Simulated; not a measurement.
# CrRb2F6, r2SCAN: a self-consistent calculation at fixed positions

Program: an electronic-structure code (development build), plane waves with its own PAW datasets. The cell matches entry 1541454 of the Crystallography Open Database, at 1.042 times its volume per atom.

## Input

Lengths are in Å, energies in eV and positions fractional. Keys for the starting density, mixing and convergence are left out.

```yaml
crystal:
  lattice:
    - [0.0, 4.320288, 4.320288]
    - [4.320288, 0.0, 4.320288]
    - [4.320288, 4.320288, 0.0]
  atoms:
    - { symbol: Cr, position: [0.0, 0.0, 0.0] }
    - { symbol: Rb, position: [0.25, 0.25, 0.25] }
    - { symbol: Rb, position: [0.75, 0.75, 0.75] }
    - { symbol: F, position: [0.798, 0.202, 0.202] }
    - { symbol: F, position: [0.202, 0.798, 0.202] }
    - { symbol: F, position: [0.202, 0.798, 0.798] }
    - { symbol: F, position: [0.798, 0.202, 0.798] }
    - { symbol: F, position: [0.202, 0.202, 0.798] }
    - { symbol: F, position: [0.798, 0.798, 0.202] }
kpoints:
  mp_grid: { grid: [4, 4, 4], shift: [0.0, 0.0, 0.0] }
magnetization:
  spin_polarized: false
scf:
  occupations: { method: fermi_dirac, width: 0.0689 }
  lower_state_search: "off"
hamiltonian:
  pseudopotentials: { kind: paw }
  xc: r2scan
basis:
  ecutwfc: 500
```

## Result

- Free energy: -14804.9357 eV per cell, -1644.9929 eV per atom (its zero depends on the PAW datasets)
- Energy extrapolated to zero smearing: -14804.8079 eV per cell
- Valence electrons: 74
- k-points at the start of the run: 8
- Spin: not polarised

Electrons near each atom are the smooth valence density's integral over a sphere (radii in Å: Cr 1.40, Rb 1.40, F 0.96). The spheres may overlap, only waves up to 11 Å⁻¹ are summed, and the values aren't ionic charges.

| Atom | Electrons |
|---|---|
| Cr 1 | 16.78 |
| Rb 2 | 7.44 |
| Rb 3 | 7.44 |
| F 4 | 6.79 |
| F 5 | 6.79 |
| F 6 | 6.79 |
| F 7 | 6.79 |
| F 8 | 6.79 |
| F 9 | 6.79 |

Long-wave Fourier components of the smooth valence density, as its integral over the cell times exp(-iG·r), in electrons:

| h k l | d, Å | Re | Im |
|---|---|---|---|
| 0 0 1 | 4.989 | 23.1 | 0.00 |
| 0 1 0 | 4.989 | 23.1 | 0.00 |
| 1 0 0 | 4.989 | 23.1 | 0.00 |
| 1 1 1 | 4.989 | 23.1 | 0.00 |
| 0 1 1 | 4.320 | 14.0 | 0.00 |
| 1 0 1 | 4.320 | 14.0 | 0.00 |
| 1 1 0 | 4.320 | 14.0 | 0.00 |
| 0 1 -1 | 3.055 | 10.6 | 0.00 |
| 1 0 -1 | 3.055 | 10.6 | 0.00 |
| 1 1 2 | 3.055 | 10.6 | 0.00 |
| 1 2 1 | 3.055 | 10.6 | 0.00 |
| 1 -1 0 | 3.055 | 10.6 | 0.00 |
| 2 1 1 | 3.055 | 10.6 | 0.00 |
| 0 1 2 | 2.605 | 6.33 | 0.00 |

This state isn't known to be the ground state.
